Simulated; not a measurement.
# TaGa3, r2SCAN: a self-consistent calculation at fixed positions

Program: an electronic-structure code (development build), plane waves with its own PAW datasets. The cell is strained, with displaced atoms. It was generated, and needn't be a real material.

## Input

Lengths are in Å, energies in eV and positions fractional. Keys for the starting density, mixing and convergence are left out.

```yaml
crystal:
  lattice:
    - [-0.07899, 3.69442, 0.001221]
    - [3.737664, -0.07899, -0.075354]
    - [1.915728, 1.806315, -4.161403]
  atoms:
    - { symbol: Ta, position: [0.931978, 0.032069, 0.00169] }
    - { symbol: Ga, position: [0.710305, 0.191887, 0.522473] }
    - { symbol: Ga, position: [0.240917, 0.725182, 0.533707] }
    - { symbol: Ga, position: [0.506847, 0.528988, 0.034385] }
kpoints:
  mp_grid: { grid: [5, 5, 5], shift: [0.5, 0.5, 0.0] }
magnetization:
  spin_polarized: false
scf:
  occupations: { method: fermi_dirac }
  lower_state_search: "off"
hamiltonian:
  pseudopotentials: { kind: paw }
  xc: r2scan
basis:
  ecutwfc: 500
```

## Result

- Free energy: -21314.4769 eV per cell, -5328.6192 eV per atom (its zero depends on the PAW datasets)
- Energy extrapolated to zero smearing: -21314.4712 eV per cell
- Valence electrons: 52
- k-points at the start of the run: 63
- Spin: not polarised

Electrons near each atom are the smooth valence density's integral over a sphere (radii in Å: Ta 1.40, Ga 1.40). The spheres may overlap, only waves up to 11 Å⁻¹ are summed, and the values aren't ionic charges.

| Atom | Electrons |
|---|---|
| Ta 1 | 11.59 |
| Ga 2 | 12.58 |
| Ga 3 | 12.55 |
| Ga 4 | 12.72 |

Long-wave Fourier components of the smooth valence density, as its integral over the cell times exp(-iG·r), in electrons:

| h k l | d, Å | Re | Im |
|---|---|---|---|
| 0 0 1 | 4.122 | -1.54 | 1.37 |
| 0 1 1 | 3.454 | -4.15 | 1.92 |
| 1 0 1 | 3.370 | 0.09 | 5.55 |
| 1 0 0 | 3.369 | -4.64 | 3.32 |
| 0 1 0 | 3.349 | -0.18 | 0.74 |
| 1 -1 0 | 2.683 | -3.89 | 6.48 |
| 1 1 1 | 2.571 | -2.97 | -6.20 |
| 1 -1 -1 | 2.279 | 26.0 | 6.34 |
| 0 1 2 | 2.258 | 0.60 | 3.23 |
| 1 -1 1 | 2.219 | 25.3 | -2.38 |
| 1 1 2 | 2.210 | 24.3 | -2.85 |
| 1 0 2 | 2.205 | -5.38 | 5.54 |
| 1 0 -1 | 2.204 | -2.84 | 0.75 |
| 0 1 -1 | 2.171 | -4.50 | -1.40 |

This state isn't known to be the ground state.
